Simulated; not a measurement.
# Cs3Se2O8H, r2SCAN: a self-consistent calculation at fixed positions

Program: an electronic-structure code (development build), plane waves with its own PAW datasets. The cell is strained, with displaced atoms. It was generated, and needn't be a real material.

## Input

Lengths are in Å, energies in eV and positions fractional. Keys for the starting density, mixing and convergence are left out.

```yaml
crystal:
  lattice:
    - [5.447717, 3.133996, -0.012495]
    - [5.40527, -3.061603, -0.025486]
    - [3.236443, 0.005528, -7.682901]
  atoms:
    - { symbol: Cs, position: [0.997876, 0.018058, 0.999484] }
    - { symbol: Cs, position: [0.204673, 0.19111, 0.389015] }
    - { symbol: Cs, position: [0.800137, 0.811945, 0.605906] }
    - { symbol: Se, position: [0.418221, 0.429532, 0.763063] }
    - { symbol: Se, position: [0.572665, 0.578528, 0.22889] }
    - { symbol: O, position: [0.704083, 0.277602, 0.313548] }
    - { symbol: O, position: [0.724304, 0.304989, 0.68693] }
    - { symbol: O, position: [0.303192, 0.720128, 0.68474] }
    - { symbol: O, position: [0.289129, 0.693404, 0.303232] }
    - { symbol: O, position: [0.386941, 0.393614, 0.975219] }
    - { symbol: O, position: [0.606641, 0.603097, 0.02368] }
    - { symbol: O, position: [0.288029, 0.290023, 0.735552] }
    - { symbol: O, position: [0.720145, 0.702324, 0.264212] }
    - { symbol: H, position: [0.503185, 0.495941, 0.007636] }
kpoints:
  mp_grid: { grid: [4, 4, 3], shift: [0.5, 0.0, 0.5] }
magnetization:
  spin_polarized: false
scf:
  occupations: { method: fermi_dirac }
  lower_state_search: "off"
hamiltonian:
  pseudopotentials: { kind: paw }
  xc: r2scan
basis:
  ecutwfc: 500
```

## Result

- Free energy: -32576.1575 eV per cell, -2326.8684 eV per atom (its zero depends on the PAW datasets)
- Energy extrapolated to zero smearing: -32576.1575 eV per cell
- Valence electrons: 108
- k-points at the start of the run: 24
- Spin: not polarised

Electrons near each atom are the smooth valence density's integral over a sphere (radii in Å: Cs 1.40, Se 1.40, O 0.95, H 0.66). The spheres may overlap, only waves up to 11 Å⁻¹ are summed, and the values aren't ionic charges.

| Atom | Electrons |
|---|---|
| Cs 1 | 6.70 |
| Cs 2 | 6.70 |
| Cs 3 | 6.70 |
| Se 4 | 19.06 |
| Se 5 | 19.29 |
| O 6 | 5.87 |
| O 7 | 5.82 |
| O 8 | 5.95 |
| O 9 | 6.00 |
| O 10 | 5.86 |
| O 11 | 5.96 |
| O 12 | 5.91 |
| O 13 | 5.84 |
| H 14 | 0.74 |

Long-wave Fourier components of the smooth valence density, as its integral over the cell times exp(-iG·r), in electrons:

| h k l | d, Å | Re | Im |
|---|---|---|---|
| 0 0 1 | 7.671 | 1.52 | -0.24 |
| 1 0 0 | 5.298 | -31.5 | -0.52 |
| 0 1 0 | 5.231 | -31.8 | -0.41 |
| 1 1 1 | 5.223 | -19.8 | -1.05 |
| 1 1 0 | 4.993 | 27.4 | -0.77 |
| 1 0 1 | 4.846 | 10.6 | 0.07 |
| 0 1 1 | 4.815 | 9.41 | -0.23 |
| 1 0 -1 | 3.995 | -22.4 | -0.58 |
| 0 1 -1 | 3.955 | -22.7 | -0.06 |
| 1 1 2 | 3.858 | -16.0 | -1.56 |
| 0 0 2 | 3.836 | -31.5 | -1.64 |
| 1 1 -1 | 3.591 | 32.0 | -0.62 |
| 1 0 2 | 3.460 | 31.0 | 1.98 |
| 0 1 2 | 3.456 | 32.8 | 0.18 |

This state isn't known to be the ground state.
